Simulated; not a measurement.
# Li2F8Co2, r2SCAN: a self-consistent calculation at fixed positions

Program: an electronic-structure code (development build), plane waves with its own PAW datasets. The cell is a crystal's, with a point defect. It was generated, and needn't be a real material. It carries a charge of +2 e.

## Input

Lengths are in Å, energies in eV and positions fractional. Keys for the starting density, mixing and convergence are left out.

```yaml
crystal:
  lattice:
    - [5.468918, 0.051261, -0.026293]
    - [0.043865, 4.72675, -0.019488]
    - [-2.314573, -0.042642, 5.266053]
  atoms:
    - { symbol: Li, position: [0.487932, 0.470031, 0.006532] }
    - { symbol: Li, position: [0.503057, 0.999428, 0.518994] }
    - { symbol: F, position: [0.990168, 0.012301, 0.001155] }
    - { symbol: Co, position: [0.981532, 0.482367, 0.544225] }
    - { symbol: F, position: [0.844479, 0.8579, 0.690556] }
    - { symbol: F, position: [0.175055, 0.294412, 0.855622] }
    - { symbol: F, position: [0.192765, 0.241227, 0.367525] }
    - { symbol: F, position: [0.913564, 0.729929, 0.182266] }
    - { symbol: Co, position: [0.318144, 0.663067, 0.619661] }
    - { symbol: F, position: [0.634395, 0.197192, 0.852034] }
    - { symbol: F, position: [0.661738, 0.32051, 0.328098] }
    - { symbol: F, position: [0.304587, 0.787395, 0.096803] }
kpoints:
  mp_grid: { grid: [4, 4, 4], shift: [0.0, 0.5, 0.5] }
magnetization:
  spin_polarized: false
scf:
  occupations: { method: fermi_dirac, width: 0.0511 }
  lower_state_search: "off"
hamiltonian:
  pseudopotentials: { kind: paw }
  xc: r2scan
total_charge: 2
basis:
  ecutwfc: 500
```

## Result

- Free energy: -17141.7576 eV per cell, -1428.4798 eV per atom (its zero depends on the PAW datasets)
- Energy extrapolated to zero smearing: -17141.6663 eV per cell
- Valence electrons: 94
- k-points at the start of the run: 32
- Spin: not polarised

Electrons near each atom are the smooth valence density's integral over a sphere (radii in Å: Li 1.40, F 0.96, Co 1.39). The spheres may overlap, only waves up to 11 Å⁻¹ are summed, and the values aren't ionic charges.

| Atom | Electrons |
|---|---|
| Li 1 | 4.04 |
| Li 2 | 3.55 |
| F 3 | 6.25 |
| Co 4 | 16.88 |
| F 5 | 6.53 |
| F 6 | 6.57 |
| F 7 | 6.52 |
| F 8 | 6.44 |
| Co 9 | 16.07 |
| F 10 | 6.49 |
| F 11 | 6.60 |
| F 12 | 6.44 |

Long-wave Fourier components of the smooth valence density, as the integral over the cell of the density times exp(-iG·r), in electrons:

| h k l | d, Å | Re | Im |
|---|---|---|---|
| 0 0 1 | 5.255 | -12.7 | 10.5 |
| 1 0 0 | 4.996 | 14.6 | -10.3 |
| 0 1 0 | 4.726 | -13.2 | 2.96 |
| 1 0 -1 | 4.698 | -9.15 | 4.15 |
| 0 1 -1 | 3.528 | 23.0 | -0.11 |
| 0 1 1 | 3.500 | 16.5 | -5.27 |
| 1 1 0 | 3.457 | 2.80 | 8.56 |
| 1 -1 0 | 3.410 | -11.5 | 5.89 |
| 1 1 -1 | 3.366 | 21.4 | 2.19 |
| 1 -1 -1 | 3.299 | 34.5 | -2.21 |
| 1 0 1 | 3.053 | -0.44 | 2.69 |
| 1 0 -2 | 2.852 | 15.3 | -2.10 |
| 2 0 -1 | 2.726 | 3.93 | -4.59 |
| 0 0 2 | 2.627 | 7.69 | -11.4 |

This state isn't known to be the ground state. Spin polarisation was switched off, and a magnetic state may lie much lower.
